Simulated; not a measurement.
# YbPd2Si2, PBE with spin-orbit coupling: a self-consistent calculation at fixed positions

Program: an electronic-structure code (development build), plane waves with its own PAW datasets. The cell matches entry 1538947 of the Crystallography Open Database, at 0.976 times its volume per atom.

## Input

Lengths are in Å, energies in eV and positions fractional. Keys for the starting density, mixing and convergence are left out.

```yaml
crystal:
  lattice:
    - [0.0, 4.065574, 0.0]
    - [4.065574, 0.0, 0.0]
    - [2.032787, 2.032787, -4.900416]
  atoms:
    - { symbol: Yb, position: [0.0, 0.0, 0.0] }
    - { symbol: Pd, position: [0.75, 0.25, 0.5] }
    - { symbol: Pd, position: [0.25, 0.75, 0.5] }
    - { symbol: Si, position: [0.375, 0.375, 0.25] }
    - { symbol: Si, position: [0.625, 0.625, 0.75] }
kpoints:
  mp_grid: { grid: [5, 5, 4], shift: [0.0, 0.0, 0.5] }
magnetization:
  noncollinear: true
  spin_orbit: true
scf:
  occupations: { method: fermi_dirac }
hamiltonian:
  pseudopotentials: { kind: paw_fr }
  xc: pbe
basis:
  ecutwfc: 420
```

## Result

- Free energy: -29036.4464 eV per cell, -5807.2893 eV per atom (its zero depends on the PAW datasets)
- Energy extrapolated to zero smearing: -29036.3462 eV per cell
- Valence electrons: 68
- k-points at the start of the run: 30
- Spin: spinor wavefunctions, with every site's spin moment under 0.01 μB

Electrons near each atom are the smooth valence density's integral over a sphere (radii in Å: Yb 1.40, Pd 1.40, Si 1.40). The spheres may overlap, only waves up to 11 Å⁻¹ are summed, and the values aren't ionic charges.

| Atom | Electrons |
|---|---|
| Yb 1 | 22.02 |
| Pd 2 | 17.75 |
| Pd 3 | 17.75 |
| Si 4 | 3.89 |
| Si 5 | 3.89 |

Long-wave Fourier components of the smooth valence density, as its integral over the cell times exp(-iG·r), in electrons:

| h k l | d, Å | Re | Im |
|---|---|---|---|
| 0 0 1 | 4.900 | -9.90 | 0.00 |
| 0 1 0 | 3.755 | 15.9 | 0.00 |
| 0 1 1 | 3.755 | 15.9 | 0.00 |
| 1 0 0 | 3.755 | 15.9 | 0.00 |
| 1 0 1 | 3.755 | 15.9 | 0.00 |
| 1 1 1 | 2.875 | -4.66 | 0.00 |
| 1 -1 0 | 2.875 | -4.66 | 0.00 |
| 0 1 2 | 2.547 | 15.5 | 0.00 |
| 0 1 -1 | 2.547 | 15.5 | 0.00 |
| 1 0 2 | 2.547 | 15.5 | 0.00 |
| 1 0 -1 | 2.547 | 15.5 | 0.00 |
| 1 1 0 | 2.480 | 33.8 | 0.00 |
| 1 1 2 | 2.480 | 33.8 | 0.00 |
| 1 -1 1 | 2.480 | 33.8 | 0.00 |

This state isn't known to be the ground state.
